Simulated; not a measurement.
# O2GaRb, a composed functional: a self-consistent calculation at fixed positions

Program: an electronic-structure code (development build), plane waves with its own PAW datasets. The cell is a known structure type with other elements put in, then strained and with its atoms displaced. It was generated, and needn't be a real material.

## Input

Lengths are in Å, energies in eV and positions fractional. Keys for the starting density, mixing and convergence are left out.

```yaml
crystal:
  lattice:
    - [3.395059, -0.023431, 0.021689]
    - [-1.717821, 2.997214, 0.013915]
    - [-1.66364, 1.060471, 6.323641]
  atoms:
    - { symbol: O, position: [0.192364, 0.760942, 0.668319] }
    - { symbol: O, position: [0.824897, 0.276553, 0.336965] }
    - { symbol: Ga, position: [0.505178, 0.48, 0.509067] }
    - { symbol: Rb, position: [0.045726, 0.016647, 0.998556] }
kpoints:
  mp_grid: { grid: [6, 6, 3], shift: [0.5, 0.5, 0.5] }
magnetization:
  spin_polarized: false
scf:
  occupations: { method: fermi_dirac }
  lower_state_search: "off"
hamiltonian:
  pseudopotentials: { kind: paw }
  xc: { exchange: r2scan, correlation: pbe }
basis:
  ecutwfc: 500
```

## Result

- Free energy: -8205.4301 eV per cell, -2051.3575 eV per atom (its zero depends on the PAW datasets)
- Energy extrapolated to zero smearing: -8205.4301 eV per cell
- Valence electrons: 34
- k-points at the start of the run: 54
- Spin: not polarised

Electrons near each atom are the smooth valence density's integral over a sphere (radii in Å: O 0.95, Ga 1.40, Rb 1.40). The spheres may overlap, only waves up to 11 Å⁻¹ are summed, and the values aren't ionic charges.

| Atom | Electrons |
|---|---|
| O 1 | 5.60 |
| O 2 | 5.59 |
| Ga 3 | 11.71 |
| Rb 4 | 7.54 |

Long-wave Fourier components of the smooth valence density, as the integral over the cell of the density times exp(-iG·r), in electrons:

| h k l | d, Å | Re | Im |
|---|---|---|---|
| 0 0 1 | 6.325 | -10.2 | 0.80 |
| 0 0 2 | 3.163 | 8.88 | -0.79 |
| 0 1 0 | 2.941 | -5.16 | -1.47 |
| 1 -1 -1 | 2.932 | -3.34 | 0.23 |
| 1 0 0 | 2.908 | -1.29 | -1.05 |
| 0 1 1 | 2.861 | 5.27 | 1.22 |
| 1 -1 0 | 2.836 | 4.20 | -2.59 |
| 1 0 -1 | 2.787 | 3.61 | -0.57 |
| 1 0 1 | 2.517 | 15.8 | -1.94 |
| 1 -1 -2 | 2.513 | 17.3 | -0.40 |
| 0 1 -1 | 2.507 | 18.1 | 0.41 |
| 0 1 2 | 2.366 | 1.48 | -1.35 |
| 1 -1 1 | 2.342 | 0.78 | 1.47 |
| 1 0 -2 | 2.299 | -0.90 | -1.52 |

This state isn't known to be the ground state.
